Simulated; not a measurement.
# Zr2O8Ge2, a composed functional: a self-consistent calculation at fixed positions

Program: an electronic-structure code (development build), plane waves with its own PAW datasets. The cell is a known structure type with other elements put in, at an estimated volume, with no exact symmetry. It was generated, and needn't be a real material.

## Input

Lengths are in Å, energies in eV and positions fractional. Keys for the starting density, mixing and convergence are left out.

```yaml
crystal:
  lattice:
    - [0.04162202, 4.71584405, -0.00831586]
    - [4.70797318, 0.04162202, 0.01601092]
    - [2.35744077, 2.38774718, -5.12918374]
  atoms:
    - { symbol: Zr, position: [0.492882, 0.481783, 0.993956] }
    - { symbol: Zr, position: [0.241924, 0.750015, 0.527923] }
    - { symbol: O, position: [0.261779, 0.329308, 0.841978] }
    - { symbol: O, position: [0.076491, 0.126762, 0.339459] }
    - { symbol: O, position: [0.904071, 0.753343, 0.849219] }
    - { symbol: O, position: [0.595824, 0.47293, 0.302101] }
    - { symbol: O, position: [0.456152, 0.923972, 0.665321] }
    - { symbol: O, position: [0.617722, 0.090119, 0.170261] }
    - { symbol: O, position: [0.824662, 0.441617, 0.709141] }
    - { symbol: O, position: [0.159131, 0.726714, 0.170582] }
    - { symbol: Ge, position: [0.032414, 0.986552, 0.964802] }
    - { symbol: Ge, position: [0.761947, 0.25162, 0.484665] }
kpoints:
  mp_grid: { grid: [4, 4, 4], shift: [0.5, 0.5, 0.0] }
magnetization:
  spin_polarized: false
scf:
  occupations: { method: fermi_dirac }
  lower_state_search: "off"
hamiltonian:
  pseudopotentials: { kind: paw }
  xc: { exchange: r2scan, correlation: pbe }
basis:
  ecutwfc: 500
```

## Result

- Free energy: -21551.0863 eV per cell, -1795.9239 eV per atom (its zero depends on the PAW datasets)
- Energy extrapolated to zero smearing: -21551.0863 eV per cell
- Valence electrons: 100
- k-points at the start of the run: 32
- Spin: not polarised

Electrons near each atom are the smooth valence density's integral over a sphere (radii in Å: Zr 1.40, O 0.95, Ge 1.40). The spheres may overlap, only waves up to 11 Å⁻¹ are summed, and the values aren't ionic charges.

| Atom | Electrons |
|---|---|
| Zr 1 | 10.99 |
| Zr 2 | 10.67 |
| O 3 | 6.03 |
| O 4 | 6.01 |
| O 5 | 6.02 |
| O 6 | 5.99 |
| O 7 | 5.99 |
| O 8 | 5.87 |
| O 9 | 5.93 |
| O 10 | 5.96 |
| Ge 11 | 15.10 |
| Ge 12 | 15.26 |

Long-wave Fourier components of the smooth valence density, as the integral over the cell of the density times exp(-iG·r), in electrons:

| h k l | d, Å | Re | Im |
|---|---|---|---|
| 0 0 1 | 5.133 | 2.60 | 2.78 |
| 1 0 1 | 4.291 | 5.72 | -3.07 |
| 0 1 0 | 4.290 | 2.49 | -4.19 |
| 1 0 0 | 4.279 | 4.61 | 1.19 |
| 0 1 1 | 4.268 | -3.22 | 4.35 |
| 1 1 1 | 3.361 | 0.06 | 0.08 |
| 1 -1 0 | 3.302 | -2.60 | -10.2 |
| 1 1 0 | 2.815 | 26.7 | -0.89 |
| 1 1 2 | 2.809 | 28.0 | 5.22 |
| 1 -1 1 | 2.787 | 29.1 | -2.74 |
| 0 1 -1 | 2.777 | 6.87 | 8.22 |
| 1 0 2 | 2.774 | 3.97 | 10.6 |
| 1 -1 -1 | 2.768 | 26.0 | -5.66 |
| 1 0 -1 | 2.765 | 3.41 | -10.7 |

This state isn't known to be the ground state.
